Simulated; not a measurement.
# O3PbTi, PBE0: a self-consistent calculation at fixed positions

Program: an electronic-structure code (development build), plane waves with its own PAW datasets. The cell is strained, with displaced atoms. It was generated, and needn't be a real material.

## Input

Lengths are in Å, energies in eV and positions fractional. Keys for the starting density, mixing and convergence are left out.

```yaml
crystal:
  lattice:
    - [3.74470519, 0.00354864, -0.02378209]
    - [0.00354864, 3.99499604, 0.0262319]
    - [-0.0251887, 0.02778341, 4.06991656]
  atoms:
    - { symbol: O, position: [0.48210572, 0.01511665, 0.62665544] }
    - { symbol: O, position: [0.99193905, 0.47167474, 0.66085801] }
    - { symbol: O, position: [0.49427924, 0.48945798, 0.14098928] }
    - { symbol: Pb, position: [0.00115019, 0.99906363, 0.0173342] }
    - { symbol: Ti, position: [0.50800316, 0.49242078, 0.52560046], spin: 1.0 }
kpoints:
  mp_grid: { grid: [3, 3, 3], shift: [0, 0, 0] }
magnetization:
  spin_polarized: true
scf:
  occupations: { method: fermi_dirac, width: 0.1416 }
hamiltonian:
  pseudopotentials: { kind: paw }
  xc: pbe0
basis:
  ecutwfc: 420
```

## Result

The hybrid ran on the mesh above. Its free energy and density were then corrected to a 5×5×5 mesh, by adding the change that a PBE run showed between the two meshes.

- Free energy: -16111.5943 eV per cell, -3222.3189 eV per atom (its zero depends on the PAW datasets)
- Valence electrons: 44
- k-points at the start of the run: 14
- Spin: collinear, with every site's spin moment under 0.01 μB

Electrons near each atom are the smooth valence density's integral over a sphere (radii in Å: O 0.95, Pb 1.40, Ti 1.40). The spheres may overlap, only waves up to 11 Å⁻¹ are summed, and the values aren't ionic charges.

| Atom | Electrons |
|---|---|
| O 1 | 5.74 |
| O 2 | 5.80 |
| O 3 | 5.94 |
| Pb 4 | 11.87 |
| Ti 5 | 12.82 |

Long-wave Fourier components of the smooth valence density, as the integral over the cell of the density times exp(-iG·r), in electrons:

| h k l | d, Å | Re | Im |
|---|---|---|---|
| 0 0 1 | 4.069 | -2.28 | 4.43 |
| 0 1 0 | 3.995 | -4.24 | -2.11 |
| 1 0 0 | 3.744 | -4.26 | -0.13 |
| 0 1 1 | 2.870 | 11.2 | 1.85 |
| 0 1 -1 | 2.832 | 9.43 | -0.01 |
| 1 0 -1 | 2.773 | 11.5 | -2.31 |
| 1 0 1 | 2.738 | 11.3 | 1.80 |
| 1 1 0 | 2.735 | 9.22 | -0.61 |
| 1 -1 0 | 2.729 | 9.20 | -1.24 |
| 1 -1 -1 | 2.286 | 6.32 | 8.82 |
| 1 1 1 | 2.270 | 7.42 | -7.32 |
| 1 1 -1 | 2.270 | 5.35 | 8.78 |
| 1 -1 1 | 2.248 | 6.46 | -7.31 |
| 0 0 2 | 2.035 | 6.79 | -11.6 |

This state isn't known to be the ground state. A hybrid can settle in a wrong state on a partly filled d or f shell, so these values are doubtful.
